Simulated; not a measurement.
# Y2LaSi2, PBE: a self-consistent calculation at fixed positions

Program: an electronic-structure code (development build), plane waves with its own PAW datasets. The cell is a known structure type with other elements put in, then strained and with its atoms displaced. It was generated, and needn't be a real material.

## Input

Lengths are in Å, energies in eV and positions fractional. Keys for the starting density, mixing and convergence are left out.

```yaml
crystal:
  lattice:
    - [0.034855, 4.661025, 0.025687]
    - [4.508038, 0.034855, 0.109044]
    - [2.142576, 2.317583, -5.546664]
  atoms:
    - { symbol: "Y", position: [0.73429, 0.292866, 0.449178] }
    - { symbol: "Y", position: [0.260628, 0.757592, 0.463172] }
    - { symbol: La, position: [0.999777, 0.011925, 0.994632] }
    - { symbol: Si, position: [0.347125, 0.384018, 0.268397] }
    - { symbol: Si, position: [0.613341, 0.606213, 0.762241] }
kpoints:
  mp_grid: { grid: [4, 4, 3], shift: [0.0, 0.5, 0.0] }
magnetization:
  spin_polarized: false
scf:
  occupations: { method: fermi_dirac }
  lower_state_search: "off"
hamiltonian:
  pseudopotentials: { kind: paw }
  xc: pbe
basis:
  ecutwfc: 420
```

## Result

- Free energy: -15218.9269 eV per cell, -3043.7854 eV per atom (its zero depends on the PAW datasets)
- Energy extrapolated to zero smearing: -15218.8633 eV per cell
- Valence electrons: 41
- k-points at the start of the run: 24
- Spin: not polarised

Electrons near each atom are the smooth valence density's integral over a sphere (radii in Å: Y 1.40, La 1.40, Si 1.40). The spheres may overlap, only waves up to 11 Å⁻¹ are summed, and the values aren't ionic charges.

| Atom | Electrons |
|---|---|
| Y 1 | 9.30 |
| Y 2 | 9.32 |
| La 3 | 8.19 |
| Si 4 | 3.80 |
| Si 5 | 3.26 |

Long-wave Fourier components of the smooth valence density, as its integral over the cell times exp(-iG·r), in electrons:

| h k l | d, Å | Re | Im |
|---|---|---|---|
| 0 0 1 | 5.609 | -8.88 | -4.42 |
| 1 0 0 | 4.320 | 2.16 | -0.41 |
| 1 0 1 | 4.288 | 4.87 | 0.69 |
| 0 1 0 | 4.249 | 1.25 | -0.34 |
| 0 1 1 | 4.113 | 4.46 | 0.07 |
| 1 1 1 | 3.263 | -4.13 | -1.59 |
| 1 -1 0 | 3.215 | -3.92 | -1.34 |
| 0 1 -1 | 2.946 | 6.77 | -0.93 |
| 1 0 -1 | 2.932 | 5.83 | 0.09 |
| 1 0 2 | 2.902 | 3.79 | -0.76 |
| 1 1 0 | 2.873 | 13.6 | -1.57 |
| 1 -1 1 | 2.822 | 12.3 | 4.42 |
| 0 1 2 | 2.813 | 4.84 | -0.34 |
| 0 0 2 | 2.804 | 9.88 | 5.85 |

This state isn't known to be the ground state.
